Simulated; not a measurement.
# BeCl2S2, a composed functional: a self-consistent calculation at fixed positions

Program: an electronic-structure code (development build), plane waves with its own PAW datasets. The system is an isolated atom, molecule or cluster in a periodic box.

## Input

Lengths are in Å, energies in eV and positions fractional. Keys for the starting density, mixing and convergence are left out.

```yaml
crystal:
  lattice:
    - [14.255405, 0.0, 0.0]
    - [0.0, 14.457322, 0.0]
    - [0.0, 0.0, 11.819291]
  atoms:
    - { symbol: Be, position: [0.492518423, 0.487691251, 0.498736858] }
    - { symbol: Cl, position: [0.621708996, 0.452279935, 0.543738167] }
    - { symbol: Cl, position: [0.525593142, 0.626992354, 0.504774949] }
    - { symbol: S, position: [0.378291004, 0.514892644, 0.456261833] }
    - { symbol: S, position: [0.463063478, 0.373007646, 0.496680114] }
kpoints:
  mp_grid: { grid: [1, 1, 1], shift: [0, 0, 0] }
magnetization:
  spin_polarized: false
scf:
  occupations: { method: fermi_dirac }
hamiltonian:
  pseudopotentials: { kind: paw }
  xc: { preset: r2scan0, exx: 0.073 }
total_charge: -1
basis:
  ecutwfc: 500
```

## Result

- Free energy: -4074.2155 eV per cell, -814.8431 eV per atom (its zero depends on the PAW datasets)
- Valence electrons: 29
- k-points at the start of the run: 1
- Spin: not polarised

Electrons near each atom are the smooth valence density's integral over a sphere (radii in Å: Be 1.31, Cl 1.28, S 1.32). The spheres may overlap, only waves up to 11 Å⁻¹ are summed, and the values aren't ionic charges.

| Atom | Electrons |
|---|---|
| Be 1 | 3.70 |
| Cl 2 | 6.24 |
| Cl 3 | 6.21 |
| S 4 | 5.30 |
| S 5 | 5.33 |

Long-wave Fourier components of the smooth valence density, as its integral over the cell times exp(-iG·r), in electrons:

| h k l | d, Å | Re | Im |
|---|---|---|---|
| 0 1 0 | 14.457 | -23.6 | -0.88 |
| 1 0 0 | 14.255 | -23.9 | 0.39 |
| 0 0 1 | 11.819 | -26.9 | 0.36 |
| 1 1 0 | 10.151 | 19.0 | 0.05 |
| 1 -1 0 | 10.151 | 19.1 | -0.63 |
| 0 1 1 | 9.151 | 22.2 | 0.47 |
| 0 1 -1 | 9.151 | 21.4 | 0.99 |
| 1 0 1 | 9.099 | 19.9 | -0.68 |
| 1 0 -1 | 9.099 | 24.6 | -0.14 |
| 1 1 1 | 7.701 | -15.6 | 0.54 |
| 1 1 -1 | 7.701 | -19.6 | -0.40 |
| 1 -1 1 | 7.701 | -15.3 | 0.48 |
| 1 -1 -1 | 7.701 | -20.2 | 0.63 |
| 0 2 0 | 7.229 | 11.6 | 1.79 |

This state isn't known to be the ground state.
